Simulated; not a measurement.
# CsRh4As3, PBE: a self-consistent calculation at fixed positions

Program: an electronic-structure code (development build), plane waves with its own PAW datasets. The cell is a known structure type with other elements put in, then strained and with its atoms displaced. It was generated, and needn't be a real material.

## Input

Lengths are in Å, energies in eV and positions fractional. Keys for the starting density, mixing and convergence are left out.

```yaml
crystal:
  lattice:
    - [4.322815, 0.000779, 0.009867]
    - [0.000779, 4.287507, -0.001766]
    - [0.023658, -0.004234, 10.185912]
  atoms:
    - { symbol: Cs, position: [0.97956, 0.988054, 0.502039] }
    - { symbol: Rh, position: [0.987913, 0.492075, 0.1598] }
    - { symbol: Rh, position: [0.49102, 0.991631, 0.164966] }
    - { symbol: Rh, position: [0.985269, 0.509043, 0.831955] }
    - { symbol: Rh, position: [0.514411, 0.974413, 0.839441] }
    - { symbol: As, position: [0.519697, 0.527851, 0.295101] }
    - { symbol: As, position: [0.49002, 0.508637, 0.694355] }
    - { symbol: As, position: [0.022607, 0.999833, 0.002175] }
kpoints:
  mp_grid: { grid: [4, 4, 2], shift: [0.0, 0.5, 0.0] }
magnetization:
  spin_polarized: false
scf:
  occupations: { method: fermi_dirac }
  lower_state_search: "off"
hamiltonian:
  pseudopotentials: { kind: paw }
  xc: pbe
basis:
  ecutwfc: 420
```

## Result

- Free energy: -45852.7485 eV per cell, -5731.5936 eV per atom (its zero depends on the PAW datasets)
- Energy extrapolated to zero smearing: -45852.6603 eV per cell
- Valence electrons: 122
- k-points at the start of the run: 16
- Spin: not polarised

Electrons near each atom are the smooth valence density's integral over a sphere (radii in Å: Cs 1.40, Rh 1.40, As 1.40). The spheres may overlap, only waves up to 11 Å⁻¹ are summed, and the values aren't ionic charges.

| Atom | Electrons |
|---|---|
| Cs 1 | 6.71 |
| Rh 2 | 16.07 |
| Rh 3 | 16.09 |
| Rh 4 | 16.02 |
| Rh 5 | 16.03 |
| As 6 | 14.13 |
| As 7 | 14.04 |
| As 8 | 13.99 |

Long-wave Fourier components of the smooth valence density, as its integral over the cell times exp(-iG·r), in electrons:

| h k l | d, Å | Re | Im |
|---|---|---|---|
| 0 0 1 | 10.186 | 31.1 | -0.18 |
| 0 0 2 | 5.093 | -28.6 | -2.20 |
| 1 0 0 | 4.323 | -7.13 | 2.41 |
| 0 1 0 | 4.287 | -7.03 | 6.12 |
| 1 0 1 | 3.986 | 14.2 | -0.40 |
| 1 0 -1 | 3.973 | 13.8 | -1.64 |
| 0 1 -1 | 3.953 | 15.3 | 1.03 |
| 0 1 1 | 3.950 | 13.3 | -0.31 |
| 0 0 3 | 3.395 | -22.1 | 0.59 |
| 1 0 2 | 3.303 | 27.8 | -2.75 |
| 1 0 -2 | 3.288 | 33.3 | -2.62 |
| 0 1 -2 | 3.281 | 34.0 | -4.47 |
| 0 1 2 | 3.279 | 28.3 | -1.33 |
| 1 1 0 | 3.045 | -10.2 | -7.44 |

This state isn't known to be the ground state.
